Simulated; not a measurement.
# Br8Be4, LDA: a self-consistent calculation at fixed positions

Program: an electronic-structure code (development build), plane waves with its own PAW datasets. The cell is a slab in vacuum. It was generated, and needn't be a real material.

## Input

Lengths are in Å, energies in eV and positions fractional. Keys for the starting density, mixing and convergence are left out.

```yaml
crystal:
  lattice:
    - [6.47515, 0.0, 0.0]
    - [-2.227991, 5.032767, 0.0]
    - [0.0, 0.0, 21.24153]
  atoms:
    - { symbol: Br, position: [0.537583, 0.258699, 0.137757] }
    - { symbol: Br, position: [0.007684, 0.479871, 0.359327] }
    - { symbol: Br, position: [0.96551, 0.950426, 0.094815] }
    - { symbol: Br, position: [0.436049, 0.179912, 0.332012] }
    - { symbol: Br, position: [0.156695, 0.527344, 0.180457] }
    - { symbol: Br, position: [0.611186, 0.786741, 0.421794] }
    - { symbol: Br, position: [0.325387, 0.609864, 0.038542] }
    - { symbol: Br, position: [0.784814, 0.893316, 0.273457] }
    - { symbol: Be, position: [0.21338, 0.358306, 0.112545] }
    - { symbol: Be, position: [0.709165, 0.575933, 0.338948] }
    - { symbol: Be, position: [0.249634, 0.880022, 0.119103] }
    - { symbol: Be, position: [0.721048, 0.080769, 0.351817] }
kpoints:
  mp_grid: { grid: [3, 4, 1], shift: [0.5, 0.5, 0.0] }
magnetization:
  spin_polarized: false
scf:
  occupations: { method: gaussian, width: 0.147 }
  lower_state_search: "off"
hamiltonian:
  pseudopotentials: { kind: paw }
  xc: lda
basis:
  ecutwfc: 420
```

## Result

- Free energy: -21914.0643 eV per cell, -1826.1720 eV per atom (its zero depends on the PAW datasets)
- Energy extrapolated to zero smearing: -21914.0643 eV per cell
- Valence electrons: 64
- k-points at the start of the run: 6
- Spin: not polarised

Electrons near each atom are the smooth valence density's integral over a sphere (radii in Å: Br 1.40, Be 1.31). The spheres may overlap, only waves up to 11 Å⁻¹ are summed, and the values aren't ionic charges.

| Atom | Electrons |
|---|---|
| Br 1 | 6.10 |
| Br 2 | 6.12 |
| Br 3 | 6.17 |
| Br 4 | 6.16 |
| Br 5 | 6.31 |
| Br 6 | 6.15 |
| Br 7 | 6.17 |
| Br 8 | 6.21 |
| Be 9 | 2.84 |
| Be 10 | 2.10 |
| Be 11 | 2.09 |
| Be 12 | 2.43 |

Long-wave Fourier components of the smooth valence density, as its integral over the cell times exp(-iG·r), in electrons:

| h k l | d, Å | Re | Im |
|---|---|---|---|
| 0 0 1 | 21.241 | 5.62 | -44.1 |
| 0 0 2 | 10.621 | -5.12 | -1.44 |
| 0 0 3 | 7.080 | 6.72 | -17.7 |
| 1 0 0 | 5.921 | -2.38 | -0.56 |
| 1 0 1 | 5.704 | 4.46 | -10.7 |
| 1 0 -1 | 5.704 | 1.27 | -11.2 |
| 0 0 4 | 5.310 | -16.0 | -8.08 |
| 1 0 2 | 5.172 | -12.8 | -7.65 |
| 1 0 -2 | 5.172 | 7.35 | -0.62 |
| 0 1 0 | 5.033 | -2.05 | 3.26 |
| 1 -1 0 | 4.949 | 0.53 | 6.80 |
| 0 1 1 | 4.897 | -2.20 | -0.27 |
| 0 1 -1 | 4.897 | -1.07 | -1.19 |
| 1 -1 1 | 4.819 | 3.70 | 0.58 |

This state isn't known to be the ground state.
